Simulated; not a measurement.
# Al2Ge2Ba, PBE: a self-consistent calculation at fixed positions

Program: an electronic-structure code (development build), plane waves with its own PAW datasets. The cell is a known structure type with other elements put in, at an estimated volume. It was generated, and needn't be a real material.

## Input

Lengths are in Å, energies in eV and positions fractional. Keys for the starting density, mixing and convergence are left out.

```yaml
crystal:
  lattice:
    - [0.0, 4.640628, 0.0]
    - [4.640628, 0.0, 0.0]
    - [2.320314, 2.320314, -5.629369]
  atoms:
    - { symbol: Al, position: [0.75, 0.25, 0.5] }
    - { symbol: Al, position: [0.25, 0.75, 0.5] }
    - { symbol: Ge, position: [0.386, 0.386, 0.228] }
    - { symbol: Ge, position: [0.614, 0.614, 0.772] }
    - { symbol: Ba, position: [0.0, 0.0, 0.0] }
kpoints:
  mp_grid: { grid: [4, 4, 3], shift: [0.0, 0.0, 0.0] }
magnetization:
  spin_polarized: false
scf:
  occupations: { method: fermi_dirac }
  lower_state_search: "off"
hamiltonian:
  pseudopotentials: { kind: paw }
  xc: pbe
basis:
  ecutwfc: 420
```

## Result

- Free energy: -15616.1073 eV per cell, -3123.2215 eV per atom (its zero depends on the PAW datasets)
- Energy extrapolated to zero smearing: -15616.0788 eV per cell
- Valence electrons: 44
- k-points at the start of the run: 17
- Spin: not polarised

Electrons near each atom are the smooth valence density's integral over a sphere (radii in Å: Al 1.40, Ge 1.40, Ba 1.40). The spheres may overlap, only waves up to 11 Å⁻¹ are summed, and the values aren't ionic charges.

| Atom | Electrons |
|---|---|
| Al 1 | 1.88 |
| Al 2 | 1.88 |
| Ge 3 | 12.92 |
| Ge 4 | 12.92 |
| Ba 5 | 7.39 |

Long-wave Fourier components of the smooth valence density, as its integral over the cell times exp(-iG·r), in electrons:

| h k l | d, Å | Re | Im |
|---|---|---|---|
| 0 0 1 | 5.629 | 6.65 | 0.00 |
| 0 1 0 | 4.290 | -11.6 | 0.00 |
| 0 1 1 | 4.290 | -11.7 | 0.00 |
| 1 0 0 | 4.290 | -11.6 | 0.00 |
| 1 0 1 | 4.290 | -11.7 | 0.00 |
| 1 1 1 | 3.281 | 22.9 | 0.00 |
| 1 -1 0 | 3.281 | 22.9 | 0.00 |
| 0 1 2 | 2.918 | 13.7 | 0.00 |
| 0 1 -1 | 2.918 | 13.7 | 0.00 |
| 1 0 2 | 2.918 | 13.7 | 0.00 |
| 1 0 -1 | 2.918 | 13.7 | 0.00 |
| 1 1 0 | 2.835 | 6.26 | 0.00 |
| 1 1 2 | 2.835 | 6.27 | 0.00 |
| 1 -1 1 | 2.835 | 6.27 | 0.00 |

This state isn't known to be the ground state.
